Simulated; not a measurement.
# NdPrRh4, PBE: a self-consistent calculation at fixed positions

Program: an electronic-structure code (development build), plane waves with its own PAW datasets. The cell is a crystal's, with a point defect. It was generated, and needn't be a real material.

## Input

Lengths are in Å, energies in eV and positions fractional. Keys for the starting density, mixing and convergence are left out.

```yaml
crystal:
  lattice:
    - [-0.056564, 3.660526, 3.620126]
    - [3.692699, -0.089176, 3.652737]
    - [3.721252, 3.721691, -0.117729]
  atoms:
    - { symbol: Nd, position: [0.032224, 0.968227, 0.988426] }
    - { symbol: Pr, position: [0.248593, 0.25673, 0.255018] }
    - { symbol: Rh, position: [0.643756, 0.60841, 0.622259] }
    - { symbol: Rh, position: [0.093633, 0.630119, 0.613062] }
    - { symbol: Rh, position: [0.64034, 0.638259, 0.108128] }
    - { symbol: Rh, position: [0.632256, 0.139365, 0.616181] }
kpoints:
  mp_grid: { grid: [4, 4, 4], shift: [0.0, 0.5, 0.5] }
magnetization:
  spin_polarized: false
scf:
  occupations: { method: fermi_dirac }
  lower_state_search: "off"
hamiltonian:
  pseudopotentials: { kind: paw }
  xc: pbe
basis:
  ecutwfc: 420
```

## Result

- Free energy: -39878.8292 eV per cell, -6646.4715 eV per atom (its zero depends on the PAW datasets)
- Energy extrapolated to zero smearing: -39878.4306 eV per cell
- Valence electrons: 95
- k-points at the start of the run: 32
- Spin: not polarised

Electrons near each atom are the smooth valence density's integral over a sphere (radii in Å: Nd 1.40, Pr 1.40, Rh 1.40). The spheres may overlap, only waves up to 11 Å⁻¹ are summed, and the values aren't ionic charges.

| Atom | Electrons |
|---|---|
| Nd 1 | 11.76 |
| Pr 2 | 10.63 |
| Rh 3 | 16.61 |
| Rh 4 | 16.59 |
| Rh 5 | 16.49 |
| Rh 6 | 16.49 |

Long-wave Fourier components of the smooth valence density, as its integral over the cell times exp(-iG·r), in electrons:

| h k l | d, Å | Re | Im |
|---|---|---|---|
| 0 0 1 | 4.378 | -10.4 | 11.0 |
| 0 1 0 | 4.332 | -10.9 | 11.8 |
| 1 0 0 | 4.282 | -5.51 | 13.1 |
| 1 1 1 | 4.196 | -8.03 | -10.4 |
| 0 1 1 | 3.734 | 2.91 | 2.91 |
| 1 0 1 | 3.733 | -3.69 | -1.32 |
| 1 1 0 | 3.692 | -1.75 | 0.15 |
| 0 1 -1 | 2.680 | 10.2 | 3.71 |
| 1 0 -1 | 2.656 | 9.90 | -2.79 |
| 1 -1 0 | 2.651 | 9.51 | -6.74 |
| 1 1 2 | 2.630 | 9.25 | 2.53 |
| 1 2 1 | 2.596 | 9.21 | 1.99 |
| 2 1 1 | 2.574 | 10.1 | -6.54 |
| 1 -1 1 | 2.275 | 19.1 | -11.9 |

This state isn't known to be the ground state.
